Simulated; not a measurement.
# I2Au2Na4, ωPBEh: a self-consistent calculation at fixed positions

Program: an electronic-structure code (development build), plane waves with its own PAW datasets. The cell is a known structure type with other elements put in, then strained and with its atoms displaced. It was generated, and needn't be a real material.

## Input

Lengths are in Å, energies in eV and positions fractional. Keys for the starting density, mixing and convergence are left out.

```yaml
crystal:
  lattice:
    - [5.035423, 4.085021, -0.028931]
    - [4.920932, -3.944535, -0.026424]
    - [0.034845, 0.001936, -6.246741]
  atoms:
    - { symbol: I, position: [0.181266, 0.805483, 0.758256] }
    - { symbol: I, position: [0.780756, 0.154931, 0.242246] }
    - { symbol: Au, position: [0.506106, 0.535691, 0.003375] }
    - { symbol: Au, position: [0.476219, 0.563801, 0.546385] }
    - { symbol: Na, position: [0.649837, 0.984457, 0.715166] }
    - { symbol: Na, position: [0.320575, 0.019384, 0.246932] }
    - { symbol: Na, position: [0.952763, 0.681252, 0.262665] }
    - { symbol: Na, position: [0.011987, 0.353222, 0.755201] }
kpoints:
  mp_grid: { grid: [2, 2, 2], shift: [0, 0, 0] }
magnetization:
  spin_polarized: false
scf:
  occupations: { method: fermi_dirac, width: 0.0199 }
hamiltonian:
  pseudopotentials: { kind: paw }
  xc: wpbeh
basis:
  ecutwfc: 420
```

## Result

The hybrid ran on the mesh above. Its free energy and density were then corrected to a 3×3×3 mesh, by adding the change that a PBE run showed between the two meshes.

- Free energy: -47259.4636 eV per cell, -5907.4330 eV per atom (its zero depends on the PAW datasets)
- Valence electrons: 108
- k-points at the start of the run: 8
- Spin: not polarised

Electrons near each atom are the smooth valence density's integral over a sphere (radii in Å: I 1.40, Au 1.40, Na 1.40). The spheres may overlap, only waves up to 11 Å⁻¹ are summed, and the values aren't ionic charges.

| Atom | Electrons |
|---|---|
| I 1 | 15.19 |
| I 2 | 15.11 |
| Au 3 | 17.75 |
| Au 4 | 17.82 |
| Na 5 | 8.16 |
| Na 6 | 8.15 |
| Na 7 | 8.18 |
| Na 8 | 8.15 |

Long-wave Fourier components of the smooth valence density, as its integral over the cell times exp(-iG·r), in electrons:

| h k l | d, Å | Re | Im |
|---|---|---|---|
| 1 0 0 | 6.337 | -17.2 | 0.45 |
| 0 0 1 | 6.247 | 0.22 | 4.22 |
| 0 1 0 | 6.163 | -10.9 | 12.8 |
| 1 1 0 | 4.976 | 37.9 | -2.28 |
| 1 0 1 | 4.465 | 15.6 | -0.62 |
| 1 0 -1 | 4.432 | -15.2 | 2.78 |
| 0 1 1 | 4.402 | -15.6 | -11.2 |
| 0 1 -1 | 4.373 | 11.2 | 5.08 |
| 1 -1 0 | 4.014 | -1.92 | 8.54 |
| 1 1 1 | 3.913 | 7.13 | 1.81 |
| 1 1 -1 | 3.871 | -1.29 | -5.63 |
| 1 -1 1 | 3.377 | -8.93 | -6.02 |
| 1 -1 -1 | 3.376 | 13.0 | -3.55 |
| 2 0 0 | 3.168 | 13.3 | 0.22 |

This state isn't known to be the ground state.
